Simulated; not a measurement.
# HgTi, PBE: a self-consistent calculation at fixed positions

Program: an electronic-structure code (development build), plane waves with its own PAW datasets. The cell is a known structure type with other elements put in, then strained and with its atoms displaced. It was generated, and needn't be a real material.

## Input

Lengths are in Å, energies in eV and positions fractional. Keys for the starting density, mixing and convergence are left out.

```yaml
crystal:
  lattice:
    - [3.430394, 0.047827, -0.003625]
    - [0.047827, 3.599641, 0.023745]
    - [-0.003625, 0.023745, 3.359638]
  atoms:
    - { symbol: Hg, position: [0.019176, 0.056563, 0.994302] }
    - { symbol: Ti, position: [0.456755, 0.561822, 0.516535] }
kpoints:
  mp_grid: { grid: [5, 5, 5], shift: [0.5, 0.5, 0.5] }
magnetization:
  spin_polarized: false
scf:
  occupations: { method: fermi_dirac }
  lower_state_search: "off"
hamiltonian:
  pseudopotentials: { kind: paw }
  xc: pbe
basis:
  ecutwfc: 420
```

## Result

- Free energy: -16312.9681 eV per cell, -8156.4840 eV per atom (its zero depends on the PAW datasets)
- Energy extrapolated to zero smearing: -16312.9279 eV per cell
- Valence electrons: 32
- k-points at the start of the run: 63
- Spin: not polarised

Electrons near each atom are the smooth valence density's integral over a sphere (radii in Å: Hg 1.40, Ti 1.40). The spheres may overlap, only waves up to 11 Å⁻¹ are summed, and the values aren't ionic charges.

| Atom | Electrons |
|---|---|
| Hg 1 | 18.69 |
| Ti 2 | 10.58 |

Long-wave Fourier components of the smooth valence density, as its integral over the cell times exp(-iG·r), in electrons:

| h k l | d, Å | Re | Im |
|---|---|---|---|
| 0 1 0 | 3.598 | 5.74 | -1.83 |
| 1 0 0 | 3.429 | 6.05 | -3.84 |
| 0 0 1 | 3.359 | 5.81 | 1.31 |
| 1 1 0 | 2.517 | 15.5 | -5.53 |
| 0 1 1 | 2.473 | 15.1 | -6.10 |
| 1 -1 0 | 2.449 | 14.6 | 6.06 |
| 0 1 -1 | 2.439 | 15.1 | -5.54 |
| 1 0 -1 | 2.403 | 15.3 | 0.61 |
| 1 0 1 | 2.397 | 15.7 | 0.14 |
| 1 1 1 | 2.022 | 2.29 | -2.26 |
| 1 1 -1 | 2.007 | 1.87 | -3.72 |
| 1 -1 -1 | 1.990 | 3.99 | -1.83 |
| 1 -1 1 | 1.969 | 3.18 | -0.51 |
| 0 2 0 | 1.799 | 7.91 | -7.18 |

This state isn't known to be the ground state.
